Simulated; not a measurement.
# U2Mn4, r2SCAN: a self-consistent calculation at fixed positions

Program: an electronic-structure code (development build), plane waves with its own PAW datasets. The cell matches entry 1537900 of the Crystallography Open Database, at 1.048 times its volume per atom.

## Input

Lengths are in Å, energies in eV and positions fractional. Keys for the starting density, mixing and convergence are left out.

```yaml
crystal:
  lattice:
    - [0.0, 3.63534599, 3.63534599]
    - [3.63534599, 0.0, 3.63534599]
    - [3.63534599, 3.63534599, 0.0]
  atoms:
    - { symbol: U, position: [0.0, 0.0, 0.0] }
    - { symbol: U, position: [0.25, 0.25, 0.25] }
    - { symbol: Mn, position: [0.625, 0.625, 0.625] }
    - { symbol: Mn, position: [0.125, 0.625, 0.625] }
    - { symbol: Mn, position: [0.625, 0.625, 0.125] }
    - { symbol: Mn, position: [0.625, 0.125, 0.625] }
kpoints:
  mp_grid: { grid: [4, 4, 4], shift: [0.0, 0.0, 0.0] }
magnetization:
  spin_polarized: true
scf:
  occupations: { method: fermi_dirac }
hamiltonian:
  pseudopotentials: { kind: paw }
  xc: r2scan
basis:
  ecutwfc: 500
```

## Result

- Free energy: -43813.9908 eV per cell, -7302.3318 eV per atom (its zero depends on the PAW datasets)
- Energy extrapolated to zero smearing: -43813.8679 eV per cell
- Valence electrons: 88
- k-points at the start of the run: 8
- Spin: collinear
- Total spin moment of the cell: about 5.3 μB

Electrons near each atom are the smooth valence density's integral over a sphere (radii in Å: U 1.40, Mn 1.40). The spheres may overlap, only waves up to 11 Å⁻¹ are summed, and the values aren't ionic charges. The spin moments are the program's own, from other spheres that don't overlap.

| Atom | Electrons | Spin moment, μB |
|---|---|---|
| U 1 | 11.17 | -2.45 |
| U 2 | 11.17 | -2.45 |
| Mn 3 | 14.77 | 2.87 |
| Mn 4 | 14.77 | 2.87 |
| Mn 5 | 14.77 | 2.87 |
| Mn 6 | 14.77 | 2.87 |

Long-wave Fourier components of the smooth valence density, as the integral over the cell of the density times exp(-iG·r), in electrons:

| h k l | d, Å | Re | Im |
|---|---|---|---|
| 0 1 0 | 4.198 | -8.92 | 8.92 |
| 1 0 0 | 4.198 | -8.92 | 8.92 |
| 0 0 1 | 4.198 | -8.92 | 8.92 |
| 1 1 1 | 4.198 | -8.92 | -8.92 |
| 1 -1 0 | 2.571 | 8.03 | 0.00 |
| 0 1 -1 | 2.571 | 8.03 | 0.00 |
| 1 0 -1 | 2.571 | 8.03 | 0.00 |
| 1 2 1 | 2.571 | 8.03 | 0.00 |
| 2 1 1 | 2.571 | 8.03 | 0.00 |
| 1 1 2 | 2.571 | 8.03 | 0.00 |
| 1 2 0 | 2.192 | 14.2 | 14.2 |
| 1 -1 1 | 2.192 | 14.2 | -14.2 |
| 1 -1 -1 | 2.192 | 14.2 | 14.2 |
| 2 1 0 | 2.192 | 14.2 | 14.2 |

This state isn't known to be the ground state. An open f shell has many self-consistent states, and a run often ends in a higher one.
